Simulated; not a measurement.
# Sc2Co2, PBEsol: a self-consistent calculation at fixed positions

Program: an electronic-structure code (development build), plane waves with its own PAW datasets. The cell is a known structure type with other elements put in, at an estimated volume. It was generated, and needn't be a real material.

## Input

Lengths are in Å, energies in eV and positions fractional. Keys for the starting density, mixing and convergence are left out.

```yaml
crystal:
  lattice:
    - [0.0, 3.07439, 3.07439]
    - [3.07439, 0.0, 3.07439]
    - [3.07439, 3.07439, 0.0]
  atoms:
    - { symbol: Sc, position: [0.5, 0.5, 0.5] }
    - { symbol: Sc, position: [0.75, 0.75, 0.75] }
    - { symbol: Co, position: [0.0, 0.0, 0.0], spin: 2.71, spin_axis: [0.0, 0.0, 1.0] }
    - { symbol: Co, position: [0.25, 0.25, 0.25], spin: 2.71, spin_axis: [0.86603, 0.0, -0.5] }
kpoints:
  mp_grid: { grid: [5, 5, 5], shift: [0.0, 0.0, 0.0] }
magnetization:
  noncollinear: true
  spin_orbit: false
scf:
  occupations: { method: fermi_dirac, width: 0.0302 }
hamiltonian:
  pseudopotentials: { kind: paw }
  xc: pbesol
basis:
  ecutwfc: 420
```

## Result

The moments were held by a constraint that the input above leaves out: spin_locking {"lock_directions": true}.

- Free energy: -14408.4139 eV per cell, -3602.1035 eV per atom (its zero depends on the PAW datasets)
- Energy extrapolated to zero smearing: -14408.4022 eV per cell
- Valence electrons: 56
- k-points at the start of the run: 10
- Spin: spinor wavefunctions
- Total spin moment of the cell: about (0.1, 0.0, 0.0) μB

Electrons near each atom are the smooth valence density's integral over a sphere (radii in Å: Sc 1.40, Co 1.39). The spheres may overlap, only waves up to 11 Å⁻¹ are summed, and the values aren't ionic charges. The spin moments are the program's own, under a smooth weight round each atom that overlaps its neighbours', so an atom can show some of a neighbour's spin and they needn't add up to the total.

| Atom | Electrons | Spin moment (x, y, z), μB |
|---|---|---|
| Sc 1 | 9.91 | -0.01, 0.00, 0.00 |
| Sc 2 | 9.91 | -0.01, 0.00, -0.01 |
| Co 3 | 16.72 | 0.01, 0.00, 0.09 |
| Co 4 | 16.72 | 0.08, 0.00, -0.04 |

Long-wave Fourier components of the smooth valence density, as the integral over the cell of the density times exp(-iG·r), in electrons:

| h k l | d, Å | Re | Im |
|---|---|---|---|
| 0 1 0 | 3.550 | 6.41 | -6.41 |
| 1 0 0 | 3.550 | 6.41 | -6.41 |
| 1 1 1 | 3.550 | 6.41 | 6.41 |
| 0 0 1 | 3.550 | 6.41 | -6.41 |
| 1 2 1 | 2.174 | 29.5 | 0.00 |
| 2 1 1 | 2.174 | 29.5 | 0.00 |
| 0 1 -1 | 2.174 | 29.5 | 0.00 |
| 1 0 -1 | 2.174 | 29.5 | 0.00 |
| 1 1 2 | 2.174 | 29.5 | 0.00 |
| 1 -1 0 | 2.174 | 29.5 | 0.00 |
| 0 2 1 | 1.854 | 5.20 | 5.20 |
| 1 2 0 | 1.854 | 5.20 | 5.20 |
| 1 2 2 | 1.854 | 5.20 | -5.20 |
| 2 0 1 | 1.854 | 5.20 | 5.20 |
